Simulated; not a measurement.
# Au4Si4Ce2, r2SCAN: a self-consistent calculation at fixed positions

Program: an electronic-structure code (development build), plane waves with its own PAW datasets. The cell matches entry 1510381 of the Crystallography Open Database, at 0.997 times its volume per atom.

## Input

Lengths are in Å, energies in eV and positions fractional. Keys for the starting density, mixing and convergence are left out.

```yaml
crystal:
  lattice:
    - [-4.32127976, 4.32127976, 10.22882681]
    - [2.16063988, -2.16063988, 5.11441341]
    - [2.16063988, 2.16063988, -5.11441341]
  atoms:
    - { symbol: Au, position: [0.375, 0.25, 0.5] }
    - { symbol: Au, position: [0.875, 0.25, 0.5] }
    - { symbol: Au, position: [0.125, 0.75, 0.5] }
    - { symbol: Au, position: [0.625, 0.75, 0.5] }
    - { symbol: Si, position: [0.195, 0.39, 0.0] }
    - { symbol: Si, position: [0.695, 0.39, 0.0] }
    - { symbol: Si, position: [0.305, 0.61, 0.0] }
    - { symbol: Si, position: [0.805, 0.61, 0.0] }
    - { symbol: Ce, position: [0.0, 0.0, 0.0], spin: 1.0 }
    - { symbol: Ce, position: [0.5, 0.0, 0.0], spin: -1.0 }
kpoints:
  mp_grid: { grid: [3, 5, 6], shift: [0.0, 0.5, 0.5] }
magnetization:
  spin_polarized: true
scf:
  occupations: { method: fermi_dirac }
hamiltonian:
  pseudopotentials: { kind: paw }
  xc: r2scan
basis:
  ecutwfc: 500
```

## Result

- Free energy: -68396.1988 eV per cell, -6839.6199 eV per atom (its zero depends on the PAW datasets)
- Energy extrapolated to zero smearing: -68396.1271 eV per cell
- Valence electrons: 116
- k-points at the start of the run: 45
- Spin: collinear
- Total spin moment of the cell: about 0.0 μB

Electrons near each atom are the smooth valence density's integral over a sphere (radii in Å: Au 1.40, Si 1.40, Ce 1.40). The spheres may overlap, only waves up to 11 Å⁻¹ are summed, and the values aren't ionic charges. The spin moments are the program's own, from other spheres that don't overlap.

| Atom | Electrons | Spin moment, μB |
|---|---|---|
| Au 1 | 18.03 | 0.00 |
| Au 2 | 18.03 | 0.00 |
| Au 3 | 18.03 | 0.00 |
| Au 4 | 18.03 | 0.00 |
| Si 5 | 3.60 | 0.00 |
| Si 6 | 3.60 | 0.00 |
| Si 7 | 3.60 | 0.00 |
| Si 8 | 3.60 | 0.00 |
| Ce 9 | 9.29 | 0.95 |
| Ce 10 | 9.29 | -0.95 |

Long-wave Fourier components of the smooth valence density, as its integral over the cell times exp(-iG·r), in electrons:

| h k l | d, Å | Re | Im |
|---|---|---|---|
| 2 1 -1 | 5.114 | -45.0 | 0.00 |
| 0 1 -1 | 3.981 | 7.31 | 0.00 |
| 0 1 0 | 3.981 | 7.31 | 0.00 |
| 2 0 -1 | 3.981 | 7.31 | 0.00 |
| 2 0 0 | 3.981 | 7.30 | 0.00 |
| 0 0 1 | 3.056 | -34.0 | 0.00 |
| 2 -1 0 | 3.056 | -34.0 | 0.00 |
| 2 2 -2 | 2.677 | 8.57 | 0.00 |
| 2 2 -1 | 2.677 | 8.54 | 0.00 |
| 4 1 -2 | 2.677 | 8.54 | 0.00 |
| 4 1 -1 | 2.677 | 8.57 | 0.00 |
| 0 2 -1 | 2.623 | 48.6 | 0.00 |
| 2 1 -2 | 2.623 | 48.6 | 0.00 |
| 2 1 0 | 2.623 | 48.6 | 0.00 |

This state isn't known to be the ground state. An open f shell has many self-consistent states, and a run often ends in a higher one.
